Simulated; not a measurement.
# BaIr2Si2, a composed functional: a self-consistent calculation at fixed positions

Program: an electronic-structure code (development build), plane waves with its own PAW datasets. The cell is a known structure type with other elements put in, then strained and with its atoms displaced. It was generated, and needn't be a real material.

## Input

Lengths are in Å, energies in eV and positions fractional. Keys for the starting density, mixing and convergence are left out.

```yaml
crystal:
  lattice:
    - [0.034236, 4.131085, -0.01786]
    - [4.17804, 0.034236, 0.00921]
    - [2.094377, 2.105466, -5.372556]
  atoms:
    - { symbol: Ba, position: [0.986198, 0.021677, 0.99758] }
    - { symbol: Ir, position: [0.755464, 0.220489, 0.496891] }
    - { symbol: Ir, position: [0.229467, 0.741516, 0.498109] }
    - { symbol: Si, position: [0.3875, 0.383433, 0.254095] }
    - { symbol: Si, position: [0.619729, 0.627649, 0.746954] }
kpoints:
  mp_grid: { grid: [3, 3, 2], shift: [0, 0, 0] }
magnetization:
  spin_polarized: false
scf:
  occupations: { method: gaussian, width: 0.013 }
hamiltonian:
  pseudopotentials: { kind: paw }
  xc:
    exchange: pbe
    correlation: pbe
    exx: { coeff: 0.25, omega: 0.238 }
basis:
  ecutwfc: 420
```

## Result

The hybrid ran on the mesh above. Its free energy and density were then corrected to a 5×5×4 mesh, by adding the change that a PBE run showed between the two meshes.

- Free energy: -31104.5828 eV per cell, -6220.9166 eV per atom (its zero depends on the PAW datasets)
- Valence electrons: 52
- k-points at the start of the run: 10
- Spin: not polarised

Electrons near each atom are the smooth valence density's integral over a sphere (radii in Å: Ba 1.40, Ir 1.40, Si 1.40). The spheres may overlap, only waves up to 11 Å⁻¹ are summed, and the values aren't ionic charges.

| Atom | Electrons |
|---|---|
| Ba 1 | 7.50 |
| Ir 2 | 16.15 |
| Ir 3 | 16.15 |
| Si 4 | 3.76 |
| Si 5 | 3.74 |

Long-wave Fourier components of the smooth valence density, as its integral over the cell times exp(-iG·r), in electrons:

| h k l | d, Å | Re | Im |
|---|---|---|---|
| 0 0 1 | 5.368 | -21.8 | -0.35 |
| 0 1 0 | 3.899 | 4.01 | -0.42 |
| 0 1 1 | 3.887 | 0.86 | -0.77 |
| 1 0 1 | 3.866 | 0.77 | 0.46 |
| 1 0 0 | 3.844 | 4.30 | 0.60 |
| 1 1 1 | 2.962 | -14.0 | -3.87 |
| 1 -1 0 | 2.913 | -13.9 | 2.13 |
| 0 1 -1 | 2.724 | 2.72 | -0.58 |
| 1 0 2 | 2.716 | 5.23 | 0.38 |
| 0 1 2 | 2.712 | 5.17 | -0.14 |
| 1 0 -1 | 2.693 | 2.18 | 0.11 |
| 0 0 2 | 2.684 | 18.6 | 0.64 |
| 1 1 2 | 2.596 | 19.0 | 3.34 |
| 1 1 0 | 2.590 | 19.2 | 2.71 |

This state isn't known to be the ground state.
